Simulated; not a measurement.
# BiAgCs2Br6, a composed functional: a self-consistent calculation at fixed positions

Program: an electronic-structure code (development build), plane waves with its own PAW datasets. The cell is a known structure type with other elements put in, then strained and with its atoms displaced. It was generated, and needn't be a real material.

## Input

Lengths are in Å, energies in eV and positions fractional. Keys for the starting density, mixing and convergence are left out.

```yaml
crystal:
  lattice:
    - [0.126703, 5.740203, 5.5328]
    - [5.653375, -0.014415, 5.673918]
    - [5.612979, 5.840926, 0.025981]
  atoms:
    - { symbol: Bi, position: [0.008301, 0.007553, 0.991854] }
    - { symbol: Ag, position: [0.523443, 0.431519, 0.500122] }
    - { symbol: Cs, position: [0.76339, 0.719205, 0.770309] }
    - { symbol: Cs, position: [0.270001, 0.24318, 0.245798] }
    - { symbol: Br, position: [0.760886, 0.735376, 0.253563] }
    - { symbol: Br, position: [0.250313, 0.266653, 0.760018] }
    - { symbol: Br, position: [0.275706, 0.730494, 0.751442] }
    - { symbol: Br, position: [0.743386, 0.225369, 0.270833] }
    - { symbol: Br, position: [0.756553, 0.266915, 0.691119] }
    - { symbol: Br, position: [0.255315, 0.726582, 0.257123] }
kpoints:
  mp_grid: { grid: [3, 3, 3], shift: [0.0, 0.5, 0.5] }
magnetization:
  spin_polarized: false
scf:
  occupations: { method: fermi_dirac }
  lower_state_search: "off"
hamiltonian:
  pseudopotentials: { kind: paw }
  xc: { exchange: { rpw86: 0.87, pbe: 0.13 }, correlation: pbe }
basis:
  ecutwfc: 420
```

## Result

- Free energy: -48428.8346 eV per cell, -4842.8835 eV per atom (its zero depends on the PAW datasets)
- Energy extrapolated to zero smearing: -48428.8343 eV per cell
- Valence electrons: 94
- k-points at the start of the run: 14
- Spin: not polarised

Electrons near each atom are the smooth valence density's integral over a sphere (radii in Å: Bi 1.40, Ag 1.40, Cs 1.40, Br 1.40). The spheres may overlap, only waves up to 11 Å⁻¹ are summed, and the values aren't ionic charges.

| Atom | Electrons |
|---|---|
| Bi 1 | 12.57 |
| Ag 2 | 18.13 |
| Cs 3 | 6.65 |
| Cs 4 | 6.65 |
| Br 5 | 6.04 |
| Br 6 | 6.15 |
| Br 7 | 6.04 |
| Br 8 | 6.18 |
| Br 9 | 6.11 |
| Br 10 | 6.03 |

Long-wave Fourier components of the smooth valence density, as its integral over the cell times exp(-iG·r), in electrons:

| h k l | d, Å | Re | Im |
|---|---|---|---|
| 0 1 0 | 6.600 | -6.52 | -7.77 |
| 1 1 1 | 6.579 | -4.88 | -5.32 |
| 0 0 1 | 6.532 | -6.43 | 0.25 |
| 1 0 0 | 6.381 | -5.45 | 1.95 |
| 1 0 1 | 5.796 | 27.3 | -4.20 |
| 1 1 0 | 5.588 | 26.1 | 4.42 |
| 0 1 1 | 5.567 | 25.2 | 6.83 |
| 0 1 -1 | 4.065 | 24.3 | 9.49 |
| 1 1 2 | 4.047 | 25.5 | 0.24 |
| 1 2 1 | 4.005 | 21.8 | 10.5 |
| 1 -1 0 | 3.984 | 22.8 | -8.24 |
| 2 1 1 | 3.982 | 25.0 | -0.65 |
| 1 0 -1 | 3.886 | 24.4 | -5.41 |
| 1 0 2 | 3.495 | -2.98 | 3.56 |

This state isn't known to be the ground state.
